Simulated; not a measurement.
# B6Ce2C3, PBE: a self-consistent calculation at fixed positions

Program: an electronic-structure code (development build), plane waves with its own PAW datasets. The cell is a crystal's, with a point defect. It was generated, and needn't be a real material.

## Input

Lengths are in Å, energies in eV and positions fractional. Keys for the starting density, mixing and convergence are left out.

```yaml
crystal:
  lattice:
    - [3.290881, 1.900567, 3.73739]
    - [-3.276688, 1.884487, 3.733065]
    - [-0.00683, -3.821469, 3.753752]
  atoms:
    - { symbol: B, position: [0.799827, 0.209959, 0.499354] }
    - { symbol: B, position: [0.503493, 0.76723, 0.210882] }
    - { symbol: B, position: [0.210686, 0.506399, 0.777569] }
    - { symbol: B, position: [0.227906, 0.772717, 0.482462] }
    - { symbol: B, position: [0.500379, 0.221043, 0.773488] }
    - { symbol: B, position: [0.785186, 0.50964, 0.205899] }
    - { symbol: Ce, position: [0.987677, 0.009112, 0.983931] }
    - { symbol: C, position: [0.993986, 0.003391, 0.494646] }
    - { symbol: C, position: [0.488704, 0.007845, 0.991807] }
    - { symbol: C, position: [0.996487, 0.502539, 0.997309] }
    - { symbol: Ce, position: [0.319758, 0.299816, 0.333393] }
kpoints:
  mp_grid: { grid: [4, 4, 4], shift: [0.0, 0.5, 0.5] }
magnetization:
  spin_polarized: false
scf:
  occupations: { method: fermi_dirac }
  lower_state_search: "off"
hamiltonian:
  pseudopotentials: { kind: paw }
  xc: pbe
basis:
  ecutwfc: 420
```

## Result

- Free energy: -14839.8228 eV per cell, -1349.0748 eV per atom (its zero depends on the PAW datasets)
- Energy extrapolated to zero smearing: -14839.7092 eV per cell
- Valence electrons: 54
- k-points at the start of the run: 32
- Spin: not polarised

Electrons near each atom are the smooth valence density's integral over a sphere (radii in Å: B 1.15, Ce 1.40, C 1.06). The spheres may overlap, only waves up to 11 Å⁻¹ are summed, and the values aren't ionic charges.

| Atom | Electrons |
|---|---|
| B 1 | 3.63 |
| B 2 | 3.32 |
| B 3 | 3.37 |
| B 4 | 3.26 |
| B 5 | 3.40 |
| B 6 | 3.50 |
| Ce 7 | 9.34 |
| C 8 | 4.36 |
| C 9 | 4.22 |
| C 10 | 4.34 |
| Ce 11 | 9.45 |

Long-wave Fourier components of the smooth valence density, as its integral over the cell times exp(-iG·r), in electrons:

| h k l | d, Å | Re | Im |
|---|---|---|---|
| 0 0 1 | 5.105 | 4.71 | -6.37 |
| 1 0 0 | 5.082 | 5.53 | -6.88 |
| 0 1 0 | 5.061 | 5.95 | -8.16 |
| 0 1 1 | 4.005 | 1.66 | 5.48 |
| 1 0 1 | 4.002 | 1.83 | 6.45 |
| 1 1 0 | 3.991 | 1.09 | 4.48 |
| 1 1 1 | 3.741 | -7.52 | 1.64 |
| 1 0 -1 | 3.302 | 3.97 | 0.51 |
| 0 1 -1 | 3.288 | 3.23 | 0.34 |
| 1 -1 0 | 3.284 | 3.92 | 0.22 |
| 1 -1 -1 | 2.767 | -2.24 | 3.15 |
| 1 1 -1 | 2.764 | -1.62 | -3.96 |
| 1 -1 1 | 2.757 | -3.14 | -3.41 |
| 0 0 2 | 2.553 | 5.86 | 3.72 |

This state isn't known to be the ground state.
